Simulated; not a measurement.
# DyNi2Sn2, PBE: a self-consistent calculation at fixed positions

Program: an electronic-structure code (development build), plane waves with its own PAW datasets. The cell is a known structure type with other elements put in, then strained and with its atoms displaced. It was generated, and needn't be a real material.

## Input

Lengths are in Å, energies in eV and positions fractional. Keys for the starting density, mixing and convergence are left out.

```yaml
crystal:
  lattice:
    - [0.06633, 4.347294, 0.0344]
    - [4.435209, 0.06633, -0.039914]
    - [2.296628, 2.167288, -5.143295]
  atoms:
    - { symbol: Dy, position: [0.995495, 0.992892, 0.988827] }
    - { symbol: Ni, position: [0.742316, 0.260079, 0.506109] }
    - { symbol: Ni, position: [0.255882, 0.754982, 0.503524] }
    - { symbol: Sn, position: [0.38038, 0.391544, 0.226274] }
    - { symbol: Sn, position: [0.644105, 0.625682, 0.747641] }
kpoints:
  mp_grid: { grid: [5, 5, 4], shift: [0.5, 0.5, 0.0] }
magnetization:
  spin_polarized: false
scf:
  occupations: { method: fermi_dirac }
  lower_state_search: "off"
hamiltonian:
  pseudopotentials: { kind: paw }
  xc: pbe
basis:
  ecutwfc: 420
```

## Result

- Free energy: -34331.0591 eV per cell, -6866.2118 eV per atom (its zero depends on the PAW datasets)
- Energy extrapolated to zero smearing: -34330.6120 eV per cell
- Valence electrons: 84
- k-points at the start of the run: 51
- Spin: not polarised

Electrons near each atom are the smooth valence density's integral over a sphere (radii in Å: Dy 1.40, Ni 1.38, Sn 1.40). The spheres may overlap, only waves up to 11 Å⁻¹ are summed, and the values aren't ionic charges.

| Atom | Electrons |
|---|---|
| Dy 1 | 17.82 |
| Ni 2 | 17.60 |
| Ni 3 | 17.61 |
| Sn 4 | 12.57 |
| Sn 5 | 12.65 |

Long-wave Fourier components of the smooth valence density, as its integral over the cell times exp(-iG·r), in electrons:

| h k l | d, Å | Re | Im |
|---|---|---|---|
| 0 0 1 | 5.139 | -14.4 | 2.28 |
| 0 1 1 | 4.098 | 1.15 | 1.29 |
| 0 1 0 | 4.044 | -0.41 | 1.52 |
| 1 0 0 | 4.026 | 0.13 | 1.47 |
| 1 0 1 | 3.980 | 0.29 | 1.38 |
| 1 1 1 | 3.151 | 2.06 | 3.06 |
| 1 -1 0 | 3.057 | 1.85 | -2.05 |
| 0 1 2 | 2.735 | 20.4 | 3.33 |
| 1 0 -1 | 2.712 | 23.1 | -2.06 |
| 1 1 2 | 2.688 | 38.9 | -0.10 |
| 0 1 -1 | 2.687 | 20.9 | -1.53 |
| 1 1 0 | 2.685 | 37.4 | -0.24 |
| 1 0 2 | 2.670 | 19.0 | 2.71 |
| 1 -1 -1 | 2.655 | 36.5 | 1.17 |

This state isn't known to be the ground state.
